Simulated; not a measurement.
# Zn8, PBEsol: a self-consistent calculation at fixed positions

Program: an electronic-structure code (development build), plane waves with its own PAW datasets. The cell is a known structure type with other elements put in, at an estimated volume, with no exact symmetry. It was generated, and needn't be a real material.

## Input

Lengths are in Å, energies in eV and positions fractional. Keys for the starting density, mixing and convergence are left out.

```yaml
crystal:
  lattice:
    - [5.28487655, 0.00149781, -0.0193842]
    - [-2.64114084, 4.63337707, 0.00897692]
    - [2.62444574, -1.785e-05, 4.88767595]
  atoms:
    - { symbol: Zn, position: [0.046416, 0.335886, 0.266309] }
    - { symbol: Zn, position: [0.03098, 0.831857, 0.219279] }
    - { symbol: Zn, position: [0.526803, 0.317417, 0.183183] }
    - { symbol: Zn, position: [0.572361, 0.827241, 0.223052] }
    - { symbol: Zn, position: [0.535414, 0.17478, 0.690721] }
    - { symbol: Zn, position: [0.436069, 0.650115, 0.787147] }
    - { symbol: Zn, position: [0.965264, 0.170097, 0.766232] }
    - { symbol: Zn, position: [0.94737, 0.657807, 0.710621] }
kpoints:
  mp_grid: { grid: [4, 4, 4], shift: [0.0, 0.0, 0.0] }
magnetization:
  spin_polarized: false
scf:
  occupations: { method: fermi_dirac, width: 0.1015 }
  lower_state_search: "off"
hamiltonian:
  pseudopotentials: { kind: paw }
  xc: pbesol
basis:
  ecutwfc: 420
```

## Result

- Free energy: -26246.5546 eV per cell, -3280.8193 eV per atom (its zero depends on the PAW datasets)
- Energy extrapolated to zero smearing: -26246.5077 eV per cell
- Valence electrons: 96
- k-points at the start of the run: 36
- Spin: not polarised

Electrons near each atom are the smooth valence density's integral over a sphere (radii in Å: Zn 1.40). The spheres may overlap, only waves up to 11 Å⁻¹ are summed, and the values aren't ionic charges.

| Atom | Electrons |
|---|---|
| Zn 1 | 11.45 |
| Zn 2 | 11.34 |
| Zn 3 | 11.36 |
| Zn 4 | 11.36 |
| Zn 5 | 11.39 |
| Zn 6 | 11.33 |
| Zn 7 | 11.33 |
| Zn 8 | 11.37 |

Long-wave Fourier components of the smooth valence density, as its integral over the cell times exp(-iG·r), in electrons:

| h k l | d, Å | Re | Im |
|---|---|---|---|
| 0 0 1 | 4.897 | 4.01 | -0.07 |
| 0 1 0 | 4.634 | -1.67 | -1.38 |
| 1 0 0 | 4.168 | 0.79 | 4.86 |
| 1 -1 0 | 4.166 | -0.86 | 2.45 |
| 1 0 1 | 4.147 | -6.83 | -1.37 |
| 1 -1 1 | 4.146 | 4.33 | -2.66 |
| 0 1 -1 | 3.366 | -1.81 | 4.54 |
| 0 1 1 | 3.365 | 0.75 | -0.06 |
| 1 0 -1 | 2.669 | -1.60 | -0.39 |
| 1 -1 -1 | 2.668 | 5.29 | 7.40 |
| 1 0 2 | 2.653 | 0.80 | 3.72 |
| 1 -1 2 | 2.653 | -19.9 | -3.13 |
| 2 -1 1 | 2.642 | 0.40 | 9.64 |
| 1 1 0 | 2.577 | 1.08 | 4.91 |

This state isn't known to be the ground state.
